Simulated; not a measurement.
# Sn2Cd2I2S4Al2O2Cl2, PBE: a self-consistent calculation at fixed positions

Program: an electronic-structure code (development build), plane waves with its own PAW datasets. The cell is a stack of two films. It was generated, and needn't be a real material.

## Input

Lengths are in Å, energies in eV and positions fractional. Keys for the starting density, mixing and convergence are left out.

```yaml
crystal:
  lattice:
    - [4.010653, 0.05754, -0.137047]
    - [-0.130132, -8.853508, -0.146163]
    - [-0.405607, 0.191274, 11.580074]
  atoms:
    - { symbol: Sn, position: [0.861353, 0.139772, 0.439] }
    - { symbol: Sn, position: [0.383721, 0.532623, 0.340607] }
    - { symbol: Cd, position: [0.876028, 0.325265, 0.056896] }
    - { symbol: Cd, position: [0.883623, 0.836732, 0.056273] }
    - { symbol: I, position: [0.374121, 0.912713, 0.245335] }
    - { symbol: I, position: [0.911402, 0.784961, 0.542687] }
    - { symbol: S, position: [0.397082, 0.113491, 0.626334] }
    - { symbol: S, position: [0.930264, 0.598122, 0.169864] }
    - { symbol: S, position: [0.878437, 0.403456, 0.537122] }
    - { symbol: S, position: [0.386651, 0.298879, 0.237318] }
    - { symbol: Al, position: [0.823129, 0.554996, 0.897234] }
    - { symbol: Al, position: [0.295078, 0.42878, 0.765408] }
    - { symbol: O, position: [0.807977, 0.431679, 0.764504] }
    - { symbol: O, position: [0.271193, 0.546189, 0.886731] }
    - { symbol: Cl, position: [0.811213, 0.781347, 0.760847] }
    - { symbol: Cl, position: [0.30111, 0.193622, 0.898103] }
kpoints:
  mp_grid: { grid: [5, 2, 2], shift: [0.0, 0.5, 0.5] }
magnetization:
  spin_polarized: false
scf:
  occupations: { method: fermi_dirac }
  lower_state_search: "off"
hamiltonian:
  pseudopotentials: { kind: paw }
  xc: pbe
basis:
  ecutwfc: 420
```

## Result

- Free energy: -51562.5989 eV per cell, -3222.6624 eV per atom (its zero depends on the PAW datasets)
- Energy extrapolated to zero smearing: -51562.4582 eV per cell
- Valence electrons: 158
- k-points at the start of the run: 10
- Spin: not polarised

Electrons near each atom are the smooth valence density's integral over a sphere (radii in Å: Sn 1.40, Cd 1.40, I 1.40, S 1.32, Al 1.40, O 0.95, Cl 1.28). The spheres may overlap, only waves up to 11 Å⁻¹ are summed, and the values aren't ionic charges.

| Atom | Electrons |
|---|---|
| Sn 1 | 11.98 |
| Sn 2 | 12.10 |
| Cd 3 | 18.51 |
| Cd 4 | 18.60 |
| I 5 | 15.07 |
| I 6 | 14.97 |
| S 7 | 4.95 |
| S 8 | 5.21 |
| S 9 | 5.08 |
| S 10 | 5.29 |
| Al 11 | 2.75 |
| Al 12 | 2.73 |
| O 13 | 5.71 |
| O 14 | 5.79 |
| Cl 15 | 6.13 |
| Cl 16 | 6.12 |

Long-wave Fourier components of the smooth valence density, as its integral over the cell times exp(-iG·r), in electrons:

| h k l | d, Å | Re | Im |
|---|---|---|---|
| 0 0 1 | 11.554 | 8.24 | -22.3 |
| 0 1 0 | 8.847 | -4.45 | 6.27 |
| 0 1 -1 | 7.144 | -10.2 | 3.85 |
| 0 1 1 | 6.910 | -5.65 | -11.0 |
| 0 0 2 | 5.777 | 14.9 | -9.35 |
| 0 1 -2 | 4.915 | -5.16 | 5.93 |
| 0 1 2 | 4.762 | 16.0 | -17.5 |
| 0 2 0 | 4.423 | -14.2 | 28.5 |
| 0 2 -1 | 4.179 | -18.7 | 31.4 |
| 0 2 1 | 4.084 | 2.65 | 18.0 |
| 1 0 0 | 4.002 | 25.3 | 19.0 |
| 1 0 -1 | 3.866 | 17.3 | -4.42 |
| 0 0 3 | 3.851 | -1.40 | -8.25 |
| 1 0 1 | 3.702 | 0.36 | 11.2 |

This state isn't known to be the ground state.
